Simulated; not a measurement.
# GeMg2, PBE: a self-consistent calculation at fixed positions

Program: an electronic-structure code (development build), plane waves with its own PAW datasets. The cell matches entry 9009014 of the Crystallography Open Database, at 1.005 times its volume per atom.

## Input

Lengths are in Å, energies in eV and positions fractional. Keys for the starting density, mixing and convergence are left out.

```yaml
crystal:
  lattice:
    - [0.0, 3.194294, 3.194294]
    - [3.194294, 0.0, 3.194294]
    - [3.194294, 3.194294, 0.0]
  atoms:
    - { symbol: Ge, position: [0.0, 0.0, 0.0] }
    - { symbol: Mg, position: [0.25, 0.25, 0.25] }
    - { symbol: Mg, position: [0.75, 0.75, 0.75] }
kpoints:
  mp_grid: { grid: [5, 5, 5], shift: [0.0, 0.0, 0.0] }
magnetization:
  spin_polarized: false
scf:
  occupations: { method: gaussian, width: 0.0275 }
  lower_state_search: "off"
hamiltonian:
  pseudopotentials: { kind: paw }
  xc: pbe
basis:
  ecutwfc: 420
```

## Result

- Free energy: -8143.3484 eV per cell, -2714.4495 eV per atom (its zero depends on the PAW datasets)
- Energy extrapolated to zero smearing: -8143.3484 eV per cell
- Valence electrons: 34
- k-points at the start of the run: 10
- Spin: not polarised

Electrons near each atom are the smooth valence density's integral over a sphere (radii in Å: Ge 1.40, Mg 1.40). The spheres may overlap, only waves up to 11 Å⁻¹ are summed, and the values aren't ionic charges.

| Atom | Electrons |
|---|---|
| Ge 1 | 13.10 |
| Mg 2 | 8.94 |
| Mg 3 | 8.94 |

Long-wave Fourier components of the smooth valence density, as its integral over the cell times exp(-iG·r), in electrons:

| h k l | d, Å | Re | Im |
|---|---|---|---|
| 0 1 0 | 3.688 | 10.9 | 0.00 |
| 1 0 0 | 3.688 | 10.9 | 0.00 |
| 1 1 1 | 3.688 | 10.9 | 0.00 |
| 0 0 1 | 3.688 | 10.9 | 0.00 |
| 0 1 1 | 3.194 | -4.42 | 0.00 |
| 1 0 1 | 3.194 | -4.42 | 0.00 |
| 1 1 0 | 3.194 | -4.42 | 0.00 |
| 1 1 2 | 2.259 | 20.3 | 0.00 |
| 1 2 1 | 2.259 | 20.3 | 0.00 |
| 1 -1 0 | 2.259 | 20.3 | 0.00 |
| 2 1 1 | 2.259 | 20.3 | 0.00 |
| 0 1 -1 | 2.259 | 20.3 | 0.00 |
| 1 0 -1 | 2.259 | 20.3 | 0.00 |
| 0 1 2 | 1.926 | 6.94 | 0.00 |

This state isn't known to be the ground state.
